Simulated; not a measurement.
# YbCoB5, a composed functional: a self-consistent calculation at fixed positions

Program: an electronic-structure code (development build), plane waves with its own PAW datasets. The cell is a known structure type with other elements put in, then strained and with its atoms displaced. It was generated, and needn't be a real material.

## Input

Lengths are in Å, energies in eV and positions fractional. Keys for the starting density, mixing and convergence are left out.

```yaml
crystal:
  lattice:
    - [3.478678, -0.002339, 0.001664]
    - [-0.002339, 3.475358, 0.00863]
    - [0.002672, 0.013856, 5.561984]
  atoms:
    - { symbol: Yb, position: [0.976108, 0.003635, 0.007542] }
    - { symbol: Co, position: [0.006244, 0.99953, 0.502244] }
    - { symbol: B, position: [0.492521, 0.507414, 0.999186] }
    - { symbol: B, position: [0.497595, 0.00234, 0.307712] }
    - { symbol: B, position: [0.991048, 0.498862, 0.310853] }
    - { symbol: B, position: [0.496849, 0.988988, 0.69422] }
    - { symbol: B, position: [0.990162, 0.491458, 0.68419] }
kpoints:
  mp_grid: { grid: [5, 5, 3], shift: [0.5, 0.5, 0.0] }
magnetization:
  spin_polarized: false
scf:
  occupations: { method: gaussian, width: 0.2769 }
  lower_state_search: "off"
hamiltonian:
  pseudopotentials: { kind: paw }
  xc:
    exchange: { pbe: { weight: 1.0, kappa: 1.045, mu: 0.1018 } }
    correlation: lyp
basis:
  ecutwfc: 420
```

## Result

- Free energy: -19454.5759 eV per cell, -2779.2251 eV per atom (its zero depends on the PAW datasets)
- Energy extrapolated to zero smearing: -19454.5237 eV per cell
- Valence electrons: 56
- k-points at the start of the run: 38
- Spin: not polarised

Electrons near each atom are the smooth valence density's integral over a sphere (radii in Å: Yb 1.40, Co 1.39, B 1.15). The spheres may overlap, only waves up to 11 Å⁻¹ are summed, and the values aren't ionic charges.

| Atom | Electrons |
|---|---|
| Yb 1 | 22.81 |
| Co 2 | 18.15 |
| B 3 | 2.55 |
| B 4 | 2.74 |
| B 5 | 2.76 |
| B 6 | 2.72 |
| B 7 | 2.75 |

Long-wave Fourier components of the smooth valence density, as its integral over the cell times exp(-iG·r), in electrons:

| h k l | d, Å | Re | Im |
|---|---|---|---|
| 0 0 1 | 5.562 | 4.62 | -0.80 |
| 1 0 0 | 3.479 | 29.6 | 2.20 |
| 0 1 0 | 3.475 | 29.8 | -0.31 |
| 0 1 1 | 2.954 | 2.45 | -0.92 |
| 1 0 1 | 2.951 | 2.25 | 2.23 |
| 1 0 -1 | 2.948 | 1.99 | 3.46 |
| 0 1 -1 | 2.941 | 2.56 | 0.24 |
| 0 0 2 | 2.781 | 25.6 | -1.86 |
| 1 -1 0 | 2.460 | 22.5 | 2.03 |
| 1 1 0 | 2.457 | 22.6 | 1.15 |
| 1 -1 -1 | 2.252 | 4.12 | 3.24 |
| 1 1 1 | 2.251 | 4.42 | 1.68 |
| 1 -1 1 | 2.248 | 4.17 | 2.34 |
| 1 1 -1 | 2.244 | 4.03 | 2.56 |

This state isn't known to be the ground state.
